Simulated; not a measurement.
# Bi2Cl2O2, r2SCAN: a self-consistent calculation at fixed positions

Program: an electronic-structure code (development build), plane waves with its own PAW datasets. The cell is a known structure type with other elements put in, at an estimated volume. It was generated, and needn't be a real material.

## Input

Lengths are in Å, energies in eV and positions fractional. Keys for the starting density, mixing and convergence are left out.

```yaml
crystal:
  lattice:
    - [4.086248, 0.0, 0.0]
    - [0.0, 4.086248, 0.0]
    - [0.0, 0.0, 6.782127]
  atoms:
    - { symbol: Bi, position: [0.0, 0.5, 0.2077] }
    - { symbol: Bi, position: [0.5, 0.0, 0.7923] }
    - { symbol: Cl, position: [0.0, 0.5, 0.6524] }
    - { symbol: Cl, position: [0.5, 0.0, 0.3476] }
    - { symbol: O, position: [0.0, 0.0, 0.0] }
    - { symbol: O, position: [0.5, 0.5, 0.0] }
kpoints:
  mp_grid: { grid: [5, 5, 3], shift: [0.5, 0.5, 0.5] }
magnetization:
  spin_polarized: false
scf:
  occupations: { method: cold, width: 0.0687 }
  lower_state_search: "off"
hamiltonian:
  pseudopotentials: { kind: paw }
  xc: r2scan
basis:
  ecutwfc: 500
```

## Result

- Free energy: -28128.3523 eV per cell, -4688.0587 eV per atom (its zero depends on the PAW datasets)
- Energy extrapolated to zero smearing: -28128.3523 eV per cell
- Valence electrons: 56
- k-points at the start of the run: 12
- Spin: not polarised

Electrons near each atom are the smooth valence density's integral over a sphere (radii in Å: Bi 1.40, Cl 1.28, O 0.95). The spheres may overlap, only waves up to 11 Å⁻¹ are summed, and the values aren't ionic charges.

| Atom | Electrons |
|---|---|
| Bi 1 | 12.43 |
| Bi 2 | 12.43 |
| Cl 3 | 6.25 |
| Cl 4 | 6.25 |
| O 5 | 5.56 |
| O 6 | 5.56 |

Long-wave Fourier components of the smooth valence density, as its integral over the cell times exp(-iG·r), in electrons:

| h k l | d, Å | Re | Im |
|---|---|---|---|
| 0 0 1 | 6.782 | 11.2 | 0.00 |
| 0 1 1 | 3.500 | 0.00 | 10.4 |
| 0 1 -1 | 3.500 | 0.00 | -10.4 |
| 1 0 1 | 3.500 | 0.00 | -10.4 |
| 1 0 -1 | 3.500 | 0.00 | 10.4 |
| 0 0 2 | 3.391 | -8.11 | 0.00 |
| 1 1 0 | 2.889 | -12.9 | 0.00 |
| 1 -1 0 | 2.889 | -12.9 | 0.00 |
| 1 1 1 | 2.658 | 8.10 | 0.00 |
| 1 1 -1 | 2.658 | 8.10 | 0.00 |
| 1 -1 1 | 2.658 | 8.10 | 0.00 |
| 1 -1 -1 | 2.658 | 8.10 | 0.00 |
| 0 1 2 | 2.610 | 0.00 | 11.9 |
| 0 1 -2 | 2.610 | 0.00 | -11.9 |

This state isn't known to be the ground state.
